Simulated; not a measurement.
# Sr2S2O6, PBE0: a self-consistent calculation at fixed positions

Program: an electronic-structure code (development build), plane waves with its own PAW datasets. The cell is a known structure type with other elements put in, at an estimated volume. It was generated, and needn't be a real material.

## Input

Lengths are in Å, energies in eV and positions fractional. Keys for the starting density, mixing and convergence are left out.

```yaml
crystal:
  lattice:
    - [6.491117, 0.0, 0.0]
    - [0.0, 5.409001, 0.0]
    - [-1.317587, 0.0, 4.199536]
  atoms:
    - { symbol: Sr, position: [0.7016, 0.25, 0.3473] }
    - { symbol: Sr, position: [0.2984, 0.75, 0.6527] }
    - { symbol: S, position: [0.1566, 0.25, 0.0639] }
    - { symbol: S, position: [0.8434, 0.75, 0.9361] }
    - { symbol: O, position: [0.1081, 0.25, 0.6735] }
    - { symbol: O, position: [0.8919, 0.75, 0.3265] }
    - { symbol: O, position: [0.3287, 0.4855, 0.1743] }
    - { symbol: O, position: [0.6713, 0.9855, 0.8257] }
    - { symbol: O, position: [0.6713, 0.5145, 0.8257] }
    - { symbol: O, position: [0.3287, 0.0145, 0.1743] }
kpoints:
  mp_grid: { grid: [2, 2, 3], shift: [0, 0, 0] }
magnetization:
  spin_polarized: false
scf:
  occupations: { method: fermi_dirac }
hamiltonian:
  pseudopotentials: { kind: paw }
  xc: pbe0
basis:
  ecutwfc: 420
```

## Result

The hybrid ran on the mesh above. Its free energy and density were then corrected to a 3×4×4 mesh, by adding the change that a PBE run showed between the two meshes.

- Free energy: -12307.6625 eV per cell, -1230.7663 eV per atom (its zero depends on the PAW datasets)
- Valence electrons: 68
- k-points at the start of the run: 8
- Spin: not polarised

Electrons near each atom are the smooth valence density's integral over a sphere (radii in Å: Sr 1.40, S 1.32, O 0.95). The spheres may overlap, only waves up to 11 Å⁻¹ are summed, and the values aren't ionic charges.

| Atom | Electrons |
|---|---|
| Sr 1 | 7.99 |
| Sr 2 | 7.99 |
| S 3 | 6.69 |
| S 4 | 6.69 |
| O 5 | 5.75 |
| O 6 | 5.75 |
| O 7 | 5.76 |
| O 8 | 5.76 |
| O 9 | 5.76 |
| O 10 | 5.76 |

Long-wave Fourier components of the smooth valence density, as its integral over the cell times exp(-iG·r), in electrons:

| h k l | d, Å | Re | Im |
|---|---|---|---|
| 1 0 0 | 6.193 | -1.47 | 0.00 |
| 0 0 1 | 4.199 | 4.01 | 0.00 |
| 1 0 -1 | 4.091 | 0.48 | 0.00 |
| 1 1 0 | 4.074 | -1.99 | 0.00 |
| 1 -1 0 | 4.074 | 1.99 | 0.00 |
| 0 1 1 | 3.317 | -3.78 | 0.00 |
| 0 1 -1 | 3.317 | 3.78 | 0.00 |
| 1 1 -1 | 3.263 | -16.0 | 0.00 |
| 1 -1 -1 | 3.263 | 16.0 | 0.00 |
| 2 0 0 | 3.097 | -17.7 | 0.00 |
| 1 0 1 | 3.075 | -6.50 | 0.00 |
| 2 0 -1 | 2.950 | -17.4 | 0.00 |
| 0 2 0 | 2.704 | -3.84 | 0.00 |
| 2 1 0 | 2.688 | -14.9 | 0.00 |

This state isn't known to be the ground state.
